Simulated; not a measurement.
# P6Zn6Pr2, r2SCAN: a self-consistent calculation at fixed positions

Program: an electronic-structure code (development build), plane waves with its own PAW datasets. The cell matches entry 1521672 of the Crystallography Open Database, at 0.981 times its volume per atom.

## Input

Lengths are in Å, energies in eV and positions fractional. Keys for the starting density, mixing and convergence are left out.

```yaml
crystal:
  lattice:
    - [4.01259648, 0.0, 0.0]
    - [-2.00629824, 3.47500991, 0.0]
    - [0.0, 0.0, 19.81654261]
  symmetry: { detect: false, time_reversal: true }
  atoms:
    - { symbol: P, position: [0.3333, 0.6667, 0.587] }
    - { symbol: P, position: [0.6666, 0.3333, 0.087] }
    - { symbol: P, position: [0.3333, 0.6667, 0.913] }
    - { symbol: P, position: [0.6667, 0.3334, 0.413] }
    - { symbol: Zn, position: [0.3333, 0.6667, 0.1312] }
    - { symbol: Zn, position: [0.6666, 0.3333, 0.6312] }
    - { symbol: Zn, position: [0.3333, 0.6667, 0.3688] }
    - { symbol: Zn, position: [0.6667, 0.3334, 0.8688] }
    - { symbol: Zn, position: [0.3333, 0.6667, 0.75] }
    - { symbol: Zn, position: [0.6666, 0.3333, 0.25] }
    - { symbol: P, position: [0.3333, 0.6667, 0.25] }
    - { symbol: P, position: [0.6666, 0.3333, 0.75] }
    - { symbol: Pr, position: [0.0, 0.0, 0.0], spin: 2.0 }
    - { symbol: Pr, position: [0.0, 0.0, 0.5], spin: 2.0 }
kpoints:
  mp_grid: { grid: [5, 5, 1], shift: [0.0, 0.0, 0.5] }
magnetization:
  spin_polarized: true
scf:
  occupations: { method: fermi_dirac }
  lower_state_search: standard
hamiltonian:
  pseudopotentials: { kind: paw }
  xc: r2scan
basis:
  ecutwfc: 500
```

## Result

- Free energy: -38416.8596 eV per cell, -2744.0614 eV per atom (its zero depends on the PAW datasets)
- Energy extrapolated to zero smearing: -38416.8287 eV per cell
- Valence electrons: 128
- k-points at the start of the run: 13
- Spin: collinear
- Total spin moment of the cell: about 0.0 μB

Electrons near each atom are the smooth valence density's integral over a sphere (radii in Å: P 1.39, Zn 1.40, Pr 1.40). The spheres may overlap, only waves up to 11 Å⁻¹ are summed, and the values aren't ionic charges. The spin moments are the program's own, from other spheres that don't overlap.

| Atom | Electrons | Spin moment, μB |
|---|---|---|
| P 1 | 4.70 | 0.04 |
| P 2 | 4.70 | -0.04 |
| P 3 | 4.70 | -0.04 |
| P 4 | 4.70 | 0.04 |
| Zn 5 | 11.34 | 0.00 |
| Zn 6 | 11.34 | 0.00 |
| Zn 7 | 11.34 | 0.00 |
| Zn 8 | 11.34 | 0.00 |
| Zn 9 | 11.42 | 0.00 |
| Zn 10 | 11.42 | 0.00 |
| P 11 | 4.80 | 0.00 |
| P 12 | 4.80 | 0.00 |
| Pr 13 | 10.44 | 2.05 |
| Pr 14 | 10.44 | -2.05 |

Long-wave Fourier components of the smooth valence density, as its integral over the cell times exp(-iG·r), in electrons:

| h k l | d, Å | Re | Im |
|---|---|---|---|
| 0 0 2 | 9.908 | -3.72 | 0.00 |
| 0 0 4 | 4.954 | -2.68 | 0.00 |
| 1 0 0 | 3.475 | -20.9 | -0.01 |
| 1 -1 0 | 3.475 | -20.9 | -0.01 |
| 0 1 0 | 3.475 | -20.9 | 0.00 |
| 1 0 1 | 3.423 | -7.12 | 0.00 |
| 1 0 -1 | 3.423 | 7.12 | 0.00 |
| 1 -1 1 | 3.423 | 7.14 | 0.00 |
| 1 -1 -1 | 3.423 | -7.14 | 0.00 |
| 0 1 1 | 3.423 | 7.13 | 0.00 |
| 0 1 -1 | 3.423 | -7.14 | 0.00 |
| 0 0 6 | 3.303 | -10.1 | 0.00 |
| 1 0 2 | 3.279 | 22.8 | 0.01 |
| 1 0 -2 | 3.279 | 22.8 | 0.00 |

This state isn't known to be the ground state. An open f shell has many self-consistent states, and a run often ends in a higher one.
